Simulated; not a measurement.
# Ru3Na3O6FeVF5, PBE +U: a self-consistent calculation at fixed positions

Program: an electronic-structure code (development build), plane waves with its own PAW datasets. The cell is a stack of two films. It was generated, and needn't be a real material.

## Input

Lengths are in Å, energies in eV and positions fractional. Keys for the starting density, mixing and convergence are left out.

```yaml
crystal:
  lattice:
    - [3.336417, -0.003677, -0.020593]
    - [-1.662389, -5.316755, 0.025285]
    - [-0.081538, -0.037498, 13.256722]
  atoms:
    - { symbol: Ru, position: [0.296432, 0.862503, 0.075138] }
    - { symbol: Ru, position: [0.760154, 0.788624, 0.270318] }
    - { symbol: Ru, position: [0.210852, 0.716554, 0.469942] }
    - { symbol: Na, position: [0.018087, 0.316376, 0.175316] }
    - { symbol: Na, position: [0.477375, 0.24021, 0.369622] }
    - { symbol: Na, position: [0.941302, 0.177708, 0.561913] }
    - { symbol: O, position: [0.881803, 0.087226, 0.020968] }
    - { symbol: O, position: [0.369941, 0.005088, 0.219107] }
    - { symbol: O, position: [0.822043, 0.926041, 0.414422] }
    - { symbol: O, position: [0.664736, 0.633446, 0.127336] }
    - { symbol: O, position: [0.138638, 0.558147, 0.319942] }
    - { symbol: O, position: [0.611129, 0.485852, 0.516546] }
    - { symbol: Fe, position: [0.001299, 0.728965, 0.738026] }
    - { symbol: V, position: [0.297126, 0.317765, 0.92112] }
    - { symbol: F, position: [0.872055, 0.420081, 0.648653] }
    - { symbol: F, position: [0.165896, 0.034937, 0.828203] }
    - { symbol: F, position: [0.806896, 0.31291, 0.929776] }
    - { symbol: F, position: [0.607636, 0.902763, 0.666556] }
    - { symbol: F, position: [0.427405, 0.561888, 0.813193] }
kpoints:
  mp_grid: { grid: [6, 4, 2], shift: [0.0, 0.5, 0.0] }
magnetization:
  spin_polarized: false
scf:
  occupations: { method: fermi_dirac, width: 0.0328 }
  lower_state_search: "off"
hamiltonian:
  pseudopotentials: { kind: paw }
  xc: pbe
  hubbard:
    projectors: all-electron-ortho-atomic
    sites:
      - { species: Fe, l: d, u: 4.22, j: 0.84 }
      - { species: V, l: d, u: 6.16, j: 0.91 }
basis:
  ecutwfc: 420
```

## Result

- Free energy: -36918.9047 eV per cell, -1943.1002 eV per atom (its zero depends on the PAW datasets)
- Energy extrapolated to zero smearing: -36918.8701 eV per cell
- Valence electrons: 175
- k-points at the start of the run: 24
- Spin: not polarised

Electrons near each atom are the smooth valence density's integral over a sphere (radii in Å: Ru 1.40, Na 1.40, O 0.95, Fe 1.40, V 1.40, F 0.96). The spheres may overlap, only waves up to 11 Å⁻¹ are summed, and the values aren't ionic charges.

| Atom | Electrons |
|---|---|
| Ru 1 | 14.99 |
| Ru 2 | 15.24 |
| Ru 3 | 14.94 |
| Na 4 | 8.45 |
| Na 5 | 8.44 |
| Na 6 | 8.88 |
| O 7 | 5.63 |
| O 8 | 5.63 |
| O 9 | 5.66 |
| O 10 | 5.61 |
| O 11 | 5.59 |
| O 12 | 5.50 |
| Fe 13 | 15.36 |
| V 14 | 14.09 |
| F 15 | 6.70 |
| F 16 | 6.72 |
| F 17 | 7.05 |
| F 18 | 6.68 |
| F 19 | 6.74 |

Eigenvalues of the Hubbard occupation matrices (for one spin):

- Fe 13 3d: 0.10 0.13 0.99 0.99 1.00
- V 14 3d: 0.09 0.12 0.22 0.26 0.96

Long-wave Fourier components of the smooth valence density, as its integral over the cell times exp(-iG·r), in electrons:

| h k l | d, Å | Re | Im |
|---|---|---|---|
| 0 0 1 | 13.256 | -1.45 | -6.25 |
| 0 0 2 | 6.628 | -4.88 | 2.54 |
| 0 1 0 | 5.319 | 1.84 | 18.3 |
| 0 1 1 | 4.946 | 14.2 | -22.9 |
| 0 1 -1 | 4.926 | -0.24 | -4.41 |
| 0 0 3 | 4.419 | -4.58 | -5.41 |
| 0 1 2 | 4.160 | 11.3 | -28.5 |
| 0 1 -2 | 4.137 | -9.13 | -14.3 |
| 0 1 3 | 3.408 | 43.9 | -10.3 |
| 0 1 -3 | 3.389 | -28.4 | 5.49 |
| 0 0 4 | 3.314 | 4.76 | 3.85 |
| 1 0 0 | 3.185 | 14.4 | -4.08 |
| 1 -1 0 | 3.181 | -2.60 | -1.01 |
| 1 0 -1 | 3.104 | -5.51 | -22.0 |

This state isn't known to be the ground state.
